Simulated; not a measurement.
# Sb2Cd2O2Se4, a composed functional: a self-consistent calculation at fixed positions

Program: an electronic-structure code (development build), plane waves with its own PAW datasets. The cell is a known structure type with other elements put in, at an estimated volume. It was generated, and needn't be a real material.

## Input

Lengths are in Å, energies in eV and positions fractional. Keys for the starting density, mixing and convergence are left out.

```yaml
crystal:
  lattice:
    - [0.0, 3.833806, 0.0]
    - [6.309055, -1.916903, 0.0]
    - [0.182523, 0.0, -9.420368]
  atoms:
    - { symbol: Sb, position: [0.28673, 0.57346, 0.31185] }
    - { symbol: Sb, position: [0.71327, 0.42654, 0.68815] }
    - { symbol: Cd, position: [0.0, 0.0, 0.0] }
    - { symbol: Cd, position: [0.0, 0.0, 0.5] }
    - { symbol: O, position: [0.36487, 0.72974, 0.92411] }
    - { symbol: O, position: [0.63513, 0.27026, 0.07589] }
    - { symbol: Se, position: [0.35424, 0.70848, 0.54971] }
    - { symbol: Se, position: [0.64576, 0.29152, 0.45029] }
    - { symbol: Se, position: [0.91539, 0.83078, 0.25877] }
    - { symbol: Se, position: [0.08461, 0.16922, 0.74123] }
kpoints:
  mp_grid: { grid: [5, 3, 2], shift: [0.0, 0.5, 0.5] }
magnetization:
  spin_polarized: false
scf:
  occupations: { method: fermi_dirac }
  lower_state_search: "off"
hamiltonian:
  pseudopotentials: { kind: paw }
  xc: { exchange: r2scan, correlation: pbe }
basis:
  ecutwfc: 500
```

## Result

- Free energy: -52573.4811 eV per cell, -5257.3481 eV per atom (its zero depends on the PAW datasets)
- Energy extrapolated to zero smearing: -52573.2986 eV per cell
- Valence electrons: 146
- k-points at the start of the run: 15
- Spin: not polarised

Electrons near each atom are the smooth valence density's integral over a sphere (radii in Å: Sb 1.40, Cd 1.40, O 0.95, Se 1.40). The spheres may overlap, only waves up to 11 Å⁻¹ are summed, and the values aren't ionic charges.

| Atom | Electrons |
|---|---|
| Sb 1 | 13.12 |
| Sb 2 | 13.12 |
| Cd 3 | 18.45 |
| Cd 4 | 18.92 |
| O 5 | 5.30 |
| O 6 | 5.30 |
| Se 7 | 15.31 |
| Se 8 | 15.31 |
| Se 9 | 15.28 |
| Se 10 | 15.28 |

Long-wave Fourier components of the smooth valence density, as its integral over the cell times exp(-iG·r), in electrons:

| h k l | d, Å | Re | Im |
|---|---|---|---|
| 0 0 1 | 9.420 | -30.7 | 0.00 |
| 0 1 0 | 6.308 | 17.9 | 0.00 |
| 0 1 1 | 5.289 | 33.7 | 0.00 |
| 0 1 -1 | 5.195 | -7.81 | 0.00 |
| 0 0 2 | 4.710 | 18.3 | 0.00 |
| 0 1 2 | 3.810 | 22.8 | 0.00 |
| 0 1 -2 | 3.740 | 28.8 | 0.00 |
| 1 0 0 | 3.668 | 25.1 | 0.00 |
| 1 -1 0 | 3.668 | 25.1 | 0.00 |
| 1 0 1 | 3.425 | 12.0 | 0.00 |
| 1 -1 -1 | 3.425 | 12.0 | 0.00 |
| 1 0 -1 | 3.412 | 5.00 | 0.00 |
| 1 -1 1 | 3.412 | 5.00 | 0.00 |
| 0 2 0 | 3.154 | -1.48 | 0.00 |

This state isn't known to be the ground state.
